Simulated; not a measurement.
# ScSe, PBE: a self-consistent calculation at fixed positions

Program: an electronic-structure code (development build), plane waves with its own PAW datasets. The cell is a known structure type with other elements put in, then strained and with its atoms displaced. It was generated, and needn't be a real material.

## Input

Lengths are in Å, energies in eV and positions fractional. Keys for the starting density, mixing and convergence are left out.

```yaml
crystal:
  lattice:
    - [-0.01959, 2.711729, 2.708397]
    - [2.738471, -0.022412, 2.711219]
    - [2.710473, 2.686553, 0.005586]
  atoms:
    - { symbol: Sc, position: [0.953081, 0.957544, 0.128907] }
    - { symbol: Se, position: [0.526214, 0.483819, 0.520393] }
kpoints:
  mp_grid: { grid: [6, 6, 6], shift: [0.0, 0.0, 0.0] }
magnetization:
  spin_polarized: false
scf:
  occupations: { method: fermi_dirac }
  lower_state_search: "off"
hamiltonian:
  pseudopotentials: { kind: paw }
  xc: pbe
basis:
  ecutwfc: 420
```

## Result

- Free energy: -7607.6802 eV per cell, -3803.8401 eV per atom (its zero depends on the PAW datasets)
- Energy extrapolated to zero smearing: -7607.6564 eV per cell
- Valence electrons: 27
- k-points at the start of the run: 112
- Spin: not polarised

Electrons near each atom are the smooth valence density's integral over a sphere (radii in Å: Sc 1.40, Se 1.40). The spheres may overlap, only waves up to 11 Å⁻¹ are summed, and the values aren't ionic charges.

| Atom | Electrons |
|---|---|
| Sc 1 | 9.72 |
| Se 2 | 15.33 |

Long-wave Fourier components of the smooth valence density, as the integral over the cell of the density times exp(-iG·r), in electrons:

| h k l | d, Å | Re | Im |
|---|---|---|---|
| 0 1 0 | 3.158 | -4.86 | 0.61 |
| 1 0 0 | 3.153 | -4.80 | 3.82 |
| 1 1 1 | 3.123 | -4.66 | 0.52 |
| 0 0 1 | 3.115 | -6.61 | -3.38 |
| 0 1 1 | 2.734 | 15.2 | -3.31 |
| 1 0 1 | 2.710 | 14.8 | -5.80 |
| 1 1 0 | 2.707 | 15.0 | 2.46 |
| 1 -1 0 | 1.942 | 11.2 | -1.88 |
| 1 2 1 | 1.927 | 11.3 | -0.60 |
| 1 0 -1 | 1.921 | 9.20 | 3.17 |
| 2 1 1 | 1.916 | 10.8 | -2.42 |
| 0 1 -1 | 1.914 | 9.07 | 5.07 |
| 1 1 2 | 1.908 | 8.93 | -5.66 |
| 0 2 1 | 1.655 | -3.37 | -1.23 |

This state isn't known to be the ground state.
